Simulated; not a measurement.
# Cu2As2O7, PBE: a self-consistent calculation at fixed positions

Program: an electronic-structure code (development build), plane waves with its own PAW datasets. The cell is strained, with displaced atoms. It was generated, and needn't be a real material.

## Input

Lengths are in Å, energies in eV and positions fractional. Keys for the starting density, mixing and convergence are left out.

```yaml
crystal:
  lattice:
    - [3.53087, 4.111107, 0.004495]
    - [3.547915, -4.125725, -0.003179]
    - [1.675347, -0.007695, -4.547443]
  atoms:
    - { symbol: Cu, position: [0.321068, 0.690677, 0.50082], spin: 1.0 }
    - { symbol: Cu, position: [0.68095, 0.317301, 0.497723], spin: -1.0 }
    - { symbol: As, position: [0.202987, 0.202917, 0.099002] }
    - { symbol: As, position: [0.791419, 0.79087, 0.900994] }
    - { symbol: O, position: [0.001115, 0.005565, 0.006328] }
    - { symbol: O, position: [0.396676, 0.401999, 0.760935] }
    - { symbol: O, position: [0.609942, 0.60276, 0.235374] }
    - { symbol: O, position: [0.387197, 0.05816, 0.30134] }
    - { symbol: O, position: [0.941701, 0.608624, 0.696988] }
    - { symbol: O, position: [0.609108, 0.933584, 0.709272] }
    - { symbol: O, position: [0.057316, 0.388979, 0.305899] }
kpoints:
  mp_grid: { grid: [4, 4, 4], shift: [0.0, 0.5, 0.0] }
magnetization:
  spin_polarized: true
scf:
  occupations: { method: fermi_dirac, width: 0.0347 }
hamiltonian:
  pseudopotentials: { kind: paw }
  xc: pbe
basis:
  ecutwfc: 420
```

## Result

- Free energy: -26926.5880 eV per cell, -2447.8716 eV per atom (its zero depends on the PAW datasets)
- Energy extrapolated to zero smearing: -26926.5879 eV per cell
- Valence electrons: 110
- k-points at the start of the run: 32
- Spin: collinear
- Total spin moment of the cell: about 0.0 μB

Electrons near each atom are the smooth valence density's integral over a sphere (radii in Å: Cu 1.40, As 1.40, O 0.95). The spheres may overlap, only waves up to 11 Å⁻¹ are summed, and the values aren't ionic charges. The spin moments are the program's own, from other spheres that don't overlap.

| Atom | Electrons | Spin moment, μB |
|---|---|---|
| Cu 1 | 18.84 | 0.57 |
| Cu 2 | 18.83 | -0.57 |
| As 3 | 16.63 | 0.00 |
| As 4 | 16.53 | 0.00 |
| O 5 | 5.98 | 0.00 |
| O 6 | 5.77 | 0.00 |
| O 7 | 5.81 | -0.01 |
| O 8 | 5.74 | 0.07 |
| O 9 | 5.71 | 0.07 |
| O 10 | 5.77 | -0.06 |
| O 11 | 5.70 | -0.08 |

Long-wave Fourier components of the smooth valence density, as its integral over the cell times exp(-iG·r), in electrons:

| h k l | d, Å | Re | Im |
|---|---|---|---|
| 0 1 0 | 5.179 | -8.10 | 0.59 |
| 1 0 0 | 5.163 | -8.92 | 0.28 |
| 0 0 1 | 4.548 | -14.1 | -0.23 |
| 1 -1 0 | 4.118 | 6.94 | -0.27 |
| 0 1 1 | 3.995 | 4.84 | -0.75 |
| 1 0 1 | 3.981 | 6.26 | -0.33 |
| 1 1 0 | 3.321 | 1.55 | -2.33 |
| 1 1 1 | 3.275 | -54.4 | -0.15 |
| 1 -1 -1 | 3.055 | 44.1 | 0.68 |
| 1 -1 1 | 3.050 | 42.4 | 0.57 |
| 0 1 -1 | 3.034 | 34.1 | 0.32 |
| 1 0 -1 | 3.034 | 33.5 | 0.83 |
| 0 2 0 | 2.590 | -20.4 | 0.30 |
| 2 0 0 | 2.581 | -19.0 | -0.40 |

This state isn't known to be the ground state.
